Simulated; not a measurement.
# K2SiF5, a composed functional: a self-consistent calculation at fixed positions

Program: an electronic-structure code (development build), plane waves with its own PAW datasets. The cell is a crystal's, with a point defect. It was generated, and needn't be a real material.

## Input

Lengths are in Å, energies in eV and positions fractional. Keys for the starting density, mixing and convergence are left out.

```yaml
crystal:
  lattice:
    - [0.071061, 4.176773, 4.002153]
    - [4.180956, 0.008114, 4.0651]
    - [4.07572, 4.134484, 0.11335]
  atoms:
    - { symbol: K, position: [0.271764, 0.240557, 0.233735] }
    - { symbol: K, position: [0.75524, 0.746118, 0.753698] }
    - { symbol: Si, position: [0.99753, 0.956319, 0.022981] }
    - { symbol: F, position: [0.810975, 0.196653, 0.22658] }
    - { symbol: F, position: [0.199482, 0.812426, 0.205323] }
    - { symbol: F, position: [0.210248, 0.785096, 0.805275] }
    - { symbol: F, position: [0.786831, 0.205587, 0.811186] }
    - { symbol: F, position: [0.791306, 0.777027, 0.233698] }
kpoints:
  mp_grid: { grid: [4, 4, 4], shift: [0.5, 0.0, 0.0] }
magnetization:
  spin_polarized: false
scf:
  occupations: { method: cold, width: 0.1922 }
  lower_state_search: "off"
hamiltonian:
  pseudopotentials: { kind: paw }
  xc: { exchange: rpbe, correlation: lyp }
basis:
  ecutwfc: 420
```

## Result

- Free energy: -7790.6310 eV per cell, -973.8289 eV per atom (its zero depends on the PAW datasets)
- Energy extrapolated to zero smearing: -7790.6268 eV per cell
- Valence electrons: 57
- k-points at the start of the run: 32
- Spin: not polarised

Electrons near each atom are the smooth valence density's integral over a sphere (radii in Å: K 1.40, Si 1.40, F 0.96). The spheres may overlap, only waves up to 11 Å⁻¹ are summed, and the values aren't ionic charges.

| Atom | Electrons |
|---|---|
| K 1 | 7.83 |
| K 2 | 7.83 |
| Si 3 | 8.12 |
| F 4 | 6.75 |
| F 5 | 6.84 |
| F 6 | 6.84 |
| F 7 | 6.76 |
| F 8 | 6.89 |

Long-wave Fourier components of the smooth valence density, as its integral over the cell times exp(-iG·r), in electrons:

| h k l | d, Å | Re | Im |
|---|---|---|---|
| 1 1 1 | 4.778 | 9.82 | 5.67 |
| 0 1 0 | 4.764 | 11.1 | 6.59 |
| 1 0 0 | 4.663 | 10.4 | 6.10 |
| 0 0 1 | 4.599 | 10.7 | -7.01 |
| 1 0 1 | 4.151 | -2.68 | -2.59 |
| 0 1 1 | 4.090 | -2.96 | -2.09 |
| 1 1 0 | 3.974 | 8.17 | 3.15 |
| 1 -1 0 | 2.926 | -1.74 | -1.73 |
| 1 2 1 | 2.914 | 6.96 | 2.40 |
| 1 1 2 | 2.901 | -2.43 | 2.23 |
| 2 1 1 | 2.889 | 7.34 | 0.49 |
| 0 1 -1 | 2.853 | 7.32 | 3.42 |
| 1 0 -1 | 2.790 | 6.60 | 1.45 |
| 2 1 2 | 2.503 | -3.11 | 4.49 |

This state isn't known to be the ground state.
